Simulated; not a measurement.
# Mn3Sb, LDA +U: a self-consistent calculation at fixed positions

Program: an electronic-structure code (development build), plane waves with its own PAW datasets. The cell matches entry 1532387 of the Crystallography Open Database, at 1.020 times its volume per atom.

## Input

Lengths are in Å, energies in eV and positions fractional. Keys for the starting density, mixing and convergence are left out.

```yaml
crystal:
  lattice:
    - [4.02865287, 0.0, 0.0]
    - [0.0, 4.02865287, 0.0]
    - [0.0, 0.0, 4.02865287]
  atoms:
    - { symbol: Mn, position: [0.0, 0.5, 0.5], spin: 4.5, spin_axis: [0.18706, -0.68722, -0.70195] }
    - { symbol: Mn, position: [0.5, 0.0, 0.5], spin: 4.5, spin_axis: [-0.99189, -0.10016, -0.07829] }
    - { symbol: Mn, position: [0.5, 0.5, 0.0], spin: 4.5, spin_axis: [-0.47782, 0.8776, -0.03878] }
    - { symbol: Sb, position: [0.0, 0.0, 0.0] }
kpoints:
  mp_grid: { grid: [5, 5, 5], shift: [0.0, 0.0, 0.0] }
magnetization:
  noncollinear: true
  spin_orbit: false
scf:
  occupations: { method: cold, width: 0.0545 }
hamiltonian:
  pseudopotentials: { kind: paw }
  xc: lda
  hubbard:
    projectors: all-electron-ortho-atomic
    sites: [{ species: Mn, l: d, u: 2.32, j: 0.77 }]
basis:
  ecutwfc: 420
```

## Result

- Free energy: -17855.3416 eV per cell, -4463.8354 eV per atom (its zero depends on the PAW datasets)
- Energy extrapolated to zero smearing: -17855.3412 eV per cell
- Valence electrons: 60
- k-points at the start of the run: 63
- Spin: spinor wavefunctions
- Total spin moment of the cell: about (0.0, 0.0, 0.0) μB

Electrons near each atom are the smooth valence density's integral over a sphere (radii in Å: Mn 1.40, Sb 1.40). The spheres may overlap, only waves up to 11 Å⁻¹ are summed, and the values aren't ionic charges. The spin moments are the program's own, under a smooth weight round each atom that overlaps its neighbours', so an atom can show some of a neighbour's spin and they needn't add up to the total.

| Atom | Electrons | Spin moment (x, y, z), μB |
|---|---|---|
| Mn 1 | 14.28 | 2.14, -1.88, -1.66 |
| Mn 2 | 14.28 | -2.75, -1.31, 1.26 |
| Mn 3 | 14.28 | 0.58, 3.22, 0.38 |
| Sb 4 | 13.32 | 0.00, 0.00, 0.00 |

Eigenvalues of the Hubbard occupation matrices (spin and orbital together):

- Mn 1 3d: 0.13 0.16 0.17 0.27 0.27 0.93 0.93 0.95 0.96 0.96
- Mn 2 3d: 0.13 0.17 0.17 0.27 0.27 0.93 0.93 0.95 0.96 0.96
- Mn 3 3d: 0.13 0.17 0.17 0.27 0.27 0.93 0.93 0.95 0.96 0.96

Long-wave Fourier components of the smooth valence density, as its integral over the cell times exp(-iG·r), in electrons:

| h k l | d, Å | Re | Im |
|---|---|---|---|
| 0 0 1 | 4.029 | -1.20 | 0.00 |
| 0 1 0 | 4.029 | -1.20 | 0.00 |
| 1 0 0 | 4.029 | -1.20 | 0.00 |
| 0 1 1 | 2.849 | -1.48 | 0.00 |
| 0 1 -1 | 2.849 | -1.48 | 0.00 |
| 1 0 1 | 2.849 | -1.48 | 0.00 |
| 1 0 -1 | 2.849 | -1.48 | 0.00 |
| 1 1 0 | 2.849 | -1.48 | 0.00 |
| 1 -1 0 | 2.849 | -1.48 | 0.00 |
| 1 1 1 | 2.326 | 32.8 | 0.00 |
| 1 1 -1 | 2.326 | 32.8 | 0.00 |
| 1 -1 1 | 2.326 | 32.8 | 0.00 |
| 1 -1 -1 | 2.326 | 32.8 | 0.00 |
| 0 0 2 | 2.014 | 28.5 | 0.00 |

This state isn't known to be the ground state.
